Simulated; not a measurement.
# Bi4O10Ge2, PBE: a self-consistent calculation at fixed positions

Program: an electronic-structure code (development build), plane waves with its own PAW datasets. The cell is disordered. It was generated, and needn't be a real material.

## Input

Lengths are in Å, energies in eV and positions fractional. Keys for the starting density, mixing and convergence are left out.

```yaml
crystal:
  lattice:
    - [7.293612, 1.209527, 1.013665]
    - [-0.097822, 5.705398, -1.046408]
    - [-1.367473, -0.828063, 6.236217]
  atoms:
    - { symbol: Bi, position: [0.752024, 0.796277, 0.215873] }
    - { symbol: Bi, position: [0.348249, 0.450611, 0.974302] }
    - { symbol: Bi, position: [0.76222, 0.225281, 0.90508] }
    - { symbol: Bi, position: [0.84821, 0.354515, 0.440306] }
    - { symbol: O, position: [0.002749, 0.525085, 0.840116] }
    - { symbol: O, position: [0.283798, 0.861555, 0.326719] }
    - { symbol: O, position: [0.232526, 0.353104, 0.315699] }
    - { symbol: O, position: [0.293692, 0.921641, 0.029189] }
    - { symbol: O, position: [0.476253, 0.972534, 0.831544] }
    - { symbol: O, position: [0.111923, 0.135568, 0.896421] }
    - { symbol: Ge, position: [0.486881, 0.177358, 0.511286] }
    - { symbol: Ge, position: [0.087828, 0.774424, 0.585568] }
    - { symbol: O, position: [0.500954, 0.618304, 0.370842] }
    - { symbol: O, position: [0.019112, 0.883511, 0.014037] }
    - { symbol: O, position: [0.710197, 0.757073, 0.72678] }
    - { symbol: O, position: [0.404795, 0.633504, 0.659159] }
kpoints:
  mp_grid: { grid: [3, 3, 3], shift: [0.0, 0.5, 0.5] }
magnetization:
  spin_polarized: false
scf:
  occupations: { method: fermi_dirac }
  lower_state_search: "off"
hamiltonian:
  pseudopotentials: { kind: paw }
  xc: pbe
basis:
  ecutwfc: 420
```

## Result

- Free energy: -63816.8470 eV per cell, -3988.5529 eV per atom (its zero depends on the PAW datasets)
- Energy extrapolated to zero smearing: -63816.6216 eV per cell
- Valence electrons: 148
- k-points at the start of the run: 14
- Spin: not polarised

Electrons near each atom are the smooth valence density's integral over a sphere (radii in Å: Bi 1.40, O 0.95, Ge 1.40). The spheres may overlap, only waves up to 11 Å⁻¹ are summed, and the values aren't ionic charges.

| Atom | Electrons |
|---|---|
| Bi 1 | 12.62 |
| Bi 2 | 12.46 |
| Bi 3 | 12.61 |
| Bi 4 | 12.63 |
| O 5 | 5.33 |
| O 6 | 5.27 |
| O 7 | 5.31 |
| O 8 | 5.20 |
| O 9 | 5.28 |
| O 10 | 5.31 |
| Ge 11 | 12.39 |
| Ge 12 | 12.27 |
| O 13 | 5.29 |
| O 14 | 5.27 |
| O 15 | 5.29 |
| O 16 | 5.28 |

Long-wave Fourier components of the smooth valence density, as the integral over the cell of the density times exp(-iG·r), in electrons:

| h k l | d, Å | Re | Im |
|---|---|---|---|
| 1 0 0 | 7.394 | -4.54 | -1.36 |
| 0 0 1 | 6.133 | -0.82 | 7.02 |
| 0 1 0 | 5.514 | -0.98 | 4.66 |
| 1 0 -1 | 4.879 | 2.97 | -5.73 |
| 0 1 -1 | 4.859 | 2.52 | -4.27 |
| 1 1 0 | 4.635 | 6.18 | 7.20 |
| 1 0 1 | 4.577 | 7.60 | -0.33 |
| 1 1 -1 | 4.338 | 8.55 | -5.80 |
| 1 -1 0 | 4.233 | -7.19 | -5.78 |
| 1 -1 1 | 3.831 | 17.1 | 0.53 |
| 2 0 0 | 3.697 | -5.86 | 12.6 |
| 0 1 1 | 3.613 | 8.93 | -1.93 |
| 1 1 1 | 3.277 | -3.89 | 4.55 |
| 2 0 -1 | 3.261 | -23.2 | -14.2 |

This state isn't known to be the ground state.
